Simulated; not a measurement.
# BaMoP2O8, r2SCAN: a self-consistent calculation at fixed positions

Program: an electronic-structure code (development build), plane waves with its own PAW datasets. The cell matches entry 1001653 of the Crystallography Open Database, at 1.033 times its volume per atom.

## Input

Lengths are in Å, energies in eV and positions fractional. Keys for the starting density, mixing and convergence are left out.

```yaml
crystal:
  lattice:
    - [4.150141, 2.666532, 0.0]
    - [4.150141, -2.666532, 0.0]
    - [0.658119, 0.0, -7.873531]
  atoms:
    - { symbol: Ba, position: [0.0, 0.0, 0.0] }
    - { symbol: Mo, position: [0.0, 0.0, 0.5] }
    - { symbol: P, position: [0.6294, 0.6294, 0.7101] }
    - { symbol: P, position: [0.3706, 0.3706, 0.2899] }
    - { symbol: O, position: [0.2852, 0.7632, 0.6877] }
    - { symbol: O, position: [0.2368, 0.7148, 0.3123] }
    - { symbol: O, position: [0.7148, 0.2368, 0.3123] }
    - { symbol: O, position: [0.7632, 0.2852, 0.6877] }
    - { symbol: O, position: [0.7652, 0.7652, 0.5608] }
    - { symbol: O, position: [0.2348, 0.2348, 0.4392] }
    - { symbol: O, position: [0.6862, 0.6862, 0.8878] }
    - { symbol: O, position: [0.3138, 0.3138, 0.1122] }
kpoints:
  mp_grid: { grid: [4, 4, 3], shift: [0.5, 0.5, 0.5] }
magnetization:
  spin_polarized: false
scf:
  occupations: { method: gaussian, width: 0.0328 }
  lower_state_search: "off"
hamiltonian:
  pseudopotentials: { kind: paw }
  xc: r2scan
basis:
  ecutwfc: 500
```

## Result

- Free energy: -17008.4036 eV per cell, -1417.3670 eV per atom (its zero depends on the PAW datasets)
- Energy extrapolated to zero smearing: -17008.4003 eV per cell
- Valence electrons: 82
- k-points at the start of the run: 16
- Spin: not polarised

Electrons near each atom are the smooth valence density's integral over a sphere (radii in Å: Ba 1.40, Mo 1.40, P 1.39, O 0.95). The spheres may overlap, only waves up to 11 Å⁻¹ are summed, and the values aren't ionic charges.

| Atom | Electrons |
|---|---|
| Ba 1 | 7.29 |
| Mo 2 | 12.91 |
| P 3 | 9.48 |
| P 4 | 9.48 |
| O 5 | 5.93 |
| O 6 | 5.93 |
| O 7 | 5.93 |
| O 8 | 5.93 |
| O 9 | 5.94 |
| O 10 | 5.94 |
| O 11 | 5.90 |
| O 12 | 5.90 |

Long-wave Fourier components of the smooth valence density, as its integral over the cell times exp(-iG·r), in electrons:

| h k l | d, Å | Re | Im |
|---|---|---|---|
| 0 0 1 | 7.873 | -17.0 | 0.00 |
| 0 1 0 | 4.482 | 7.46 | 0.00 |
| 1 0 0 | 4.482 | 7.46 | 0.00 |
| 1 1 0 | 4.136 | 17.1 | 0.00 |
| 0 1 1 | 3.973 | -20.6 | 0.00 |
| 1 0 1 | 3.973 | -20.6 | 0.00 |
| 0 0 2 | 3.937 | 4.72 | 0.00 |
| 0 1 -1 | 3.822 | 6.39 | 0.00 |
| 1 0 -1 | 3.822 | 6.39 | 0.00 |
| 1 1 1 | 3.794 | 6.16 | 0.00 |
| 1 1 -1 | 3.542 | -20.9 | 0.00 |
| 0 1 2 | 3.026 | 12.7 | 0.00 |
| 1 0 2 | 3.026 | 12.7 | 0.00 |
| 1 1 2 | 2.978 | -6.10 | 0.00 |

This state isn't known to be the ground state.
